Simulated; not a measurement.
# NRhHg3, PBE: a self-consistent calculation at fixed positions

Program: an electronic-structure code (development build), plane waves with its own PAW datasets. The cell is a known structure type with other elements put in, then strained and with its atoms displaced. It was generated, and needn't be a real material.

## Input

Lengths are in Å, energies in eV and positions fractional. Keys for the starting density, mixing and convergence are left out.

```yaml
crystal:
  lattice:
    - [4.624319, 0.078441, -0.013951]
    - [0.078441, 4.669656, 0.024852]
    - [-0.013951, 0.024852, 4.742484]
  atoms:
    - { symbol: "N", position: [0.993583, 0.932736, 0.000734] }
    - { symbol: Rh, position: [0.515952, 0.496526, 0.46552] }
    - { symbol: Hg, position: [0.987248, 0.476294, 0.42728] }
    - { symbol: Hg, position: [0.527413, 0.010103, 0.441128] }
    - { symbol: Hg, position: [0.493897, 0.542621, 0.025905] }
kpoints:
  mp_grid: { grid: [4, 4, 4], shift: [0.0, 0.5, 0.0] }
magnetization:
  spin_polarized: false
scf:
  occupations: { method: fermi_dirac }
  lower_state_search: "off"
hamiltonian:
  pseudopotentials: { kind: paw }
  xc: pbe
basis:
  ecutwfc: 420
```

## Result

- Free energy: -48215.2403 eV per cell, -9643.0481 eV per atom (its zero depends on the PAW datasets)
- Energy extrapolated to zero smearing: -48215.1522 eV per cell
- Valence electrons: 82
- k-points at the start of the run: 32
- Spin: not polarised

Electrons near each atom are the smooth valence density's integral over a sphere (radii in Å: N 1.02, Rh 1.40, Hg 1.40). The spheres may overlap, only waves up to 11 Å⁻¹ are summed, and the values aren't ionic charges.

| Atom | Electrons |
|---|---|
| N 1 | 4.17 |
| Rh 2 | 17.76 |
| Hg 3 | 18.98 |
| Hg 4 | 18.92 |
| Hg 5 | 19.08 |

Long-wave Fourier components of the smooth valence density, as its integral over the cell times exp(-iG·r), in electrons:

| h k l | d, Å | Re | Im |
|---|---|---|---|
| 0 0 1 | 4.742 | -23.1 | -18.7 |
| 0 1 0 | 4.668 | -25.4 | 2.28 |
| 1 0 0 | 4.622 | -25.4 | 4.99 |
| 0 1 1 | 3.345 | 0.51 | 13.5 |
| 1 1 0 | 3.341 | 1.66 | -2.32 |
| 1 0 -1 | 3.320 | 0.43 | -8.22 |
| 0 1 -1 | 3.309 | 1.84 | 2.15 |
| 1 0 1 | 3.300 | 3.38 | -1.03 |
| 1 -1 0 | 3.230 | 0.82 | 3.60 |
| 1 1 1 | 2.736 | 23.7 | 4.32 |
| 1 1 -1 | 2.727 | 25.2 | -5.58 |
| 1 -1 -1 | 2.684 | 23.4 | -3.52 |
| 1 -1 1 | 2.655 | 25.2 | 6.67 |
| 0 0 2 | 2.371 | 32.8 | 14.9 |

This state isn't known to be the ground state.
